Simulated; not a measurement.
# O4Pt2V2, PBEsol: a self-consistent calculation at fixed positions

Program: an electronic-structure code (development build), plane waves with its own PAW datasets. The cell is a known structure type with other elements put in, at an estimated volume. It was generated, and needn't be a real material.

## Input

Lengths are in Å, energies in eV and positions fractional. Keys for the starting density, mixing and convergence are left out.

```yaml
crystal:
  lattice:
    - [2.8960307, 5.01606879, 0.0]
    - [-1.44801535, 2.5080344, 0.0]
    - [0.0, -1.67201957, 5.98014417]
  atoms:
    - { symbol: O, position: [0.0625, 0.125, 0.375] }
    - { symbol: O, position: [0.5625, 0.125, 0.375] }
    - { symbol: O, position: [0.4375, 0.875, 0.625] }
    - { symbol: O, position: [0.9375, 0.875, 0.625] }
    - { symbol: Pt, position: [0.0, 0.0, 0.0] }
    - { symbol: Pt, position: [0.5, 0.0, 0.0] }
    - { symbol: V, position: [0.25, 0.5, 0.5], spin: 2, spin_axis: [-0.07616, 0.80128, -0.59342] }
    - { symbol: V, position: [0.75, 0.5, 0.5], spin: 2, spin_axis: [0.9535, 0.20952, -0.21666] }
kpoints:
  mp_grid: { grid: [4, 7, 3], shift: [0.0, 0.0, 0.0] }
magnetization:
  noncollinear: true
  spin_orbit: false
scf:
  occupations: { method: methfessel_paxton, width: 0.0415 }
hamiltonian:
  pseudopotentials: { kind: paw }
  xc: pbesol
basis:
  ecutwfc: 420
```

## Result

- Free energy: -32779.8836 eV per cell, -4097.4854 eV per atom (its zero depends on the PAW datasets)
- Energy extrapolated to zero smearing: -32779.8835 eV per cell
- Valence electrons: 86
- k-points at the start of the run: 43
- Spin: spinor wavefunctions
- Total spin moment of the cell: about (1.5, 1.7, -1.4) μB

Electrons near each atom are the smooth valence density's integral over a sphere (radii in Å: O 0.95, Pt 1.40, V 1.40). The spheres may overlap, only waves up to 11 Å⁻¹ are summed, and the values aren't ionic charges. The spin moments are the program's own, under a smooth weight round each atom that overlaps its neighbours', so an atom can show some of a neighbour's spin and they needn't add up to the total.

| Atom | Electrons | Spin moment (x, y, z), μB |
|---|---|---|
| O 1 | 5.91 | 0.16, 0.18, -0.15 |
| O 2 | 5.91 | 0.16, 0.18, -0.15 |
| O 3 | 5.91 | 0.16, 0.18, -0.15 |
| O 4 | 5.91 | 0.16, 0.18, -0.15 |
| Pt 5 | 16.79 | 0.00, 0.00, 0.00 |
| Pt 6 | 16.79 | 0.00, 0.00, 0.00 |
| V 7 | 14.69 | 0.64, 0.74, -0.59 |
| V 8 | 14.69 | 0.64, 0.74, -0.59 |

Long-wave Fourier components of the smooth valence density, as its integral over the cell times exp(-iG·r), in electrons:

| h k l | d, Å | Re | Im |
|---|---|---|---|
| 0 0 1 | 5.980 | -6.89 | 0.00 |
| 0 0 2 | 2.990 | 38.4 | 0.00 |
| 2 0 0 | 2.484 | 14.1 | 0.00 |
| 0 1 0 | 2.484 | 14.1 | 0.00 |
| 2 1 -1 | 2.484 | 14.1 | 0.00 |
| 2 0 -1 | 2.415 | 30.8 | 0.00 |
| 0 1 -1 | 2.415 | 30.8 | 0.00 |
| 2 1 0 | 2.415 | 30.8 | 0.00 |
| 2 0 1 | 2.189 | 13.8 | 0.00 |
| 0 1 1 | 2.189 | 13.9 | 0.00 |
| 2 1 -2 | 2.189 | 13.8 | 0.00 |
| 0 1 -2 | 2.056 | -7.26 | 0.00 |
| 2 1 1 | 2.056 | -7.30 | 0.00 |
| 2 0 -2 | 2.056 | -7.30 | 0.00 |

This state isn't known to be the ground state.
